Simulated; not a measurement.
# H9Cs3Cr3, r2SCAN +U: a self-consistent calculation at fixed positions

Program: an electronic-structure code (development build), plane waves with its own PAW datasets. The cell is a known structure type with other elements put in, at an estimated volume. It was generated, and needn't be a real material.

## Input

Lengths are in Å, energies in eV and positions fractional. Keys for the starting density, mixing and convergence are left out.

```yaml
crystal:
  lattice:
    - [3.0704143, 5.31811173, 0.0]
    - [-3.0704143, 5.31811173, 0.0]
    - [-3.0704143, 1.77270058, 7.32489208]
  atoms:
    - { symbol: H, position: [0.6976, 0.0188, 0.6788] }
    - { symbol: H, position: [0.2836, 0.0188, 0.6788] }
    - { symbol: H, position: [0.6976, 0.6048, 0.6788] }
    - { symbol: H, position: [0.7164, 0.9812, 0.3212] }
    - { symbol: H, position: [0.3024, 0.9812, 0.3212] }
    - { symbol: H, position: [0.3024, 0.3952, 0.3212] }
    - { symbol: H, position: [0.5, 0.5, 0.0] }
    - { symbol: H, position: [0.0, 0.5, 0.0] }
    - { symbol: H, position: [0.5, 0.0, 0.0] }
    - { symbol: Cs, position: [0.0, 0.0, 0.0] }
    - { symbol: Cs, position: [0.2111, 0.5778, 0.6333] }
    - { symbol: Cs, position: [0.7889, 0.4222, 0.3667] }
    - { symbol: Cr, position: [0.5, 0.0, 0.5] }
    - { symbol: Cr, position: [0.376, 0.248, 0.128] }
    - { symbol: Cr, position: [0.624, 0.752, 0.872] }
kpoints:
  mp_grid: { grid: [4, 4, 3], shift: [0.0, 0.5, 0.5] }
magnetization:
  spin_polarized: false
scf:
  occupations: { method: fermi_dirac, width: 0.0231 }
  lower_state_search: "off"
hamiltonian:
  pseudopotentials: { kind: paw }
  xc: r2scan
  hubbard:
    projectors: all-electron-ortho-atomic
    sites: [{ species: Cr, l: d, u: 3.21, j: 0.92 }]
basis:
  ecutwfc: 500
```

## Result

- Free energy: -27337.9826 eV per cell, -1822.5322 eV per atom (its zero depends on the PAW datasets)
- Energy extrapolated to zero smearing: -27337.9792 eV per cell
- Valence electrons: 78
- k-points at the start of the run: 16
- Spin: not polarised

Electrons near each atom are the smooth valence density's integral over a sphere (radii in Å: H 0.66, Cs 1.40, Cr 1.40). The spheres may overlap, only waves up to 11 Å⁻¹ are summed, and the values aren't ionic charges.

| Atom | Electrons |
|---|---|
| H 1 | 0.64 |
| H 2 | 0.64 |
| H 3 | 0.64 |
| H 4 | 0.64 |
| H 5 | 0.64 |
| H 6 | 0.64 |
| H 7 | 0.64 |
| H 8 | 0.64 |
| H 9 | 0.64 |
| Cs 10 | 6.71 |
| Cs 11 | 6.71 |
| Cs 12 | 6.71 |
| Cr 13 | 13.10 |
| Cr 14 | 12.93 |
| Cr 15 | 12.93 |

Eigenvalues of the Hubbard occupation matrices (for one spin):

- Cr 13 3d: 0.02 0.26 0.27 0.95 0.98
- Cr 14 3d: 0.18 0.20 0.56 0.57 0.98
- Cr 15 3d: 0.18 0.20 0.56 0.57 0.98

Long-wave Fourier components of the smooth valence density, as its integral over the cell times exp(-iG·r), in electrons:

| h k l | d, Å | Re | Im |
|---|---|---|---|
| 0 0 1 | 7.325 | 2.91 | 0.00 |
| 0 1 1 | 5.169 | -22.7 | 0.00 |
| 1 1 0 | 5.169 | -22.7 | 0.00 |
| 1 0 0 | 5.169 | -22.7 | 0.00 |
| 1 1 1 | 4.787 | 8.99 | 0.00 |
| 0 1 0 | 4.787 | 8.96 | 0.00 |
| 1 0 -1 | 4.787 | 8.99 | 0.00 |
| 0 1 2 | 3.821 | -2.75 | 0.00 |
| 1 1 -1 | 3.821 | -2.89 | 0.00 |
| 1 0 1 | 3.821 | -2.89 | 0.00 |
| 0 0 2 | 3.662 | 12.2 | 0.00 |
| 1 1 2 | 3.388 | 14.2 | 0.00 |
| 1 0 -2 | 3.388 | 14.2 | 0.00 |
| 0 1 -1 | 3.388 | 14.3 | 0.00 |

A later search on this cell and these settings reached a state 125 meV per atom lower, so the state above isn't the ground state.
